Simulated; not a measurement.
# AuCu3, PBE: a self-consistent calculation at fixed positions

Program: an electronic-structure code (development build), plane waves with its own PAW datasets. The cell matches entry 9013496 of the Crystallography Open Database, at 0.978 times its volume per atom.

## Input

Lengths are in Å, energies in eV and positions fractional. Keys for the starting density, mixing and convergence are left out.

```yaml
crystal:
  lattice:
    - [3.712536, 0.0, 0.0]
    - [0.0, 3.712536, 0.0]
    - [0.0, 0.0, 3.712536]
  atoms:
    - { symbol: Au, position: [0.0, 0.0, 0.0] }
    - { symbol: Cu, position: [0.0, 0.5, 0.5] }
    - { symbol: Cu, position: [0.5, 0.0, 0.5] }
    - { symbol: Cu, position: [0.5, 0.5, 0.0] }
kpoints:
  mp_grid: { grid: [5, 5, 5], shift: [0.0, 0.0, 0.0] }
magnetization:
  spin_polarized: false
scf:
  occupations: { method: fermi_dirac }
  lower_state_search: "off"
hamiltonian:
  pseudopotentials: { kind: paw }
  xc: pbe
basis:
  ecutwfc: 420
```

## Result

- Free energy: -33024.8640 eV per cell, -8256.2160 eV per atom (its zero depends on the PAW datasets)
- Energy extrapolated to zero smearing: -33024.8269 eV per cell
- Valence electrons: 76
- k-points at the start of the run: 10
- Spin: not polarised

Electrons near each atom are the smooth valence density's integral over a sphere (radii in Å: Au 1.40, Cu 1.40). The spheres may overlap, only waves up to 11 Å⁻¹ are summed, and the values aren't ionic charges.

| Atom | Electrons |
|---|---|
| Au 1 | 18.03 |
| Cu 2 | 18.78 |
| Cu 3 | 18.78 |
| Cu 4 | 18.78 |

Long-wave Fourier components of the smooth valence density, as its integral over the cell times exp(-iG·r), in electrons:

| h k l | d, Å | Re | Im |
|---|---|---|---|
| 0 0 1 | 3.712 | -2.13 | 0.00 |
| 0 1 0 | 3.712 | -2.13 | 0.00 |
| 1 0 0 | 3.712 | -2.13 | 0.00 |
| 0 1 1 | 2.625 | -3.39 | 0.00 |
| 0 1 -1 | 2.625 | -3.39 | 0.00 |
| 1 0 1 | 2.625 | -3.39 | 0.00 |
| 1 0 -1 | 2.625 | -3.39 | 0.00 |
| 1 1 0 | 2.625 | -3.39 | 0.00 |
| 1 -1 0 | 2.625 | -3.39 | 0.00 |
| 1 1 1 | 2.143 | 43.7 | 0.00 |
| 1 1 -1 | 2.143 | 43.7 | 0.00 |
| 1 -1 1 | 2.143 | 43.7 | 0.00 |
| 1 -1 -1 | 2.143 | 43.7 | 0.00 |
| 0 0 2 | 1.856 | 38.2 | 0.00 |

This state isn't known to be the ground state.
